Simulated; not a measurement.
# CuCrS2, BLYP: a self-consistent calculation at fixed positions

Program: an electronic-structure code (development build), plane waves with its own PAW datasets. The cell matches entry 9012113 of the Crystallography Open Database, at 0.967 times its volume per atom.

## Input

Lengths are in Å, energies in eV and positions fractional. Keys for the starting density, mixing and convergence are left out.

```yaml
crystal:
  lattice:
    - [1.72106974, 0.99366415, 6.16240066]
    - [-1.72106974, 0.99366415, 6.16240066]
    - [0.0, -1.98731842, 6.16240066]
  atoms:
    - { symbol: Cu, position: [0.1481, 0.1481, 0.1481] }
    - { symbol: Cr, position: [0.0, 0.0, 0.0] }
    - { symbol: S, position: [0.2657, 0.2657, 0.2657] }
    - { symbol: S, position: [0.7425, 0.7425, 0.7425] }
kpoints:
  mp_grid: { grid: [6, 6, 6], shift: [0.0, 0.0, 0.0] }
magnetization:
  spin_polarized: false
scf:
  occupations: { method: gaussian, width: 0.0651 }
  lower_state_search: "off"
hamiltonian:
  pseudopotentials: { kind: paw }
  xc: blyp
basis:
  ecutwfc: 420
```

## Result

- Free energy: -11833.1744 eV per cell, -2958.2936 eV per atom (its zero depends on the PAW datasets)
- Energy extrapolated to zero smearing: -11833.1647 eV per cell
- Valence electrons: 45
- k-points at the start of the run: 32
- Spin: not polarised

Electrons near each atom are the smooth valence density's integral over a sphere (radii in Å: Cu 1.40, Cr 1.40, S 1.32). The spheres may overlap, only waves up to 11 Å⁻¹ are summed, and the values aren't ionic charges.

| Atom | Electrons |
|---|---|
| Cu 1 | 18.71 |
| Cr 2 | 13.57 |
| S 3 | 5.57 |
| S 4 | 5.58 |

Long-wave Fourier components of the smooth valence density, as its integral over the cell times exp(-iG·r), in electrons:

| h k l | d, Å | Re | Im |
|---|---|---|---|
| 1 1 1 | 6.162 | -1.95 | -6.18 |
| 2 2 2 | 3.081 | 15.8 | 10.3 |
| 0 1 0 | 2.943 | 17.5 | -11.5 |
| 1 0 0 | 2.943 | 17.5 | -11.5 |
| 0 0 1 | 2.943 | 17.5 | -11.5 |
| 0 1 1 | 2.837 | 0.25 | -13.3 |
| 1 0 1 | 2.837 | 0.25 | -13.3 |
| 1 1 0 | 2.837 | 0.25 | -13.3 |
| 1 2 1 | 2.505 | 0.53 | 6.94 |
| 2 1 1 | 2.505 | 0.53 | 6.94 |
| 1 1 2 | 2.505 | 0.53 | 6.94 |
| 2 1 2 | 2.321 | 5.86 | 12.8 |
| 2 2 1 | 2.321 | 5.86 | 12.8 |
| 1 2 2 | 2.321 | 5.86 | 12.8 |

This state isn't known to be the ground state.
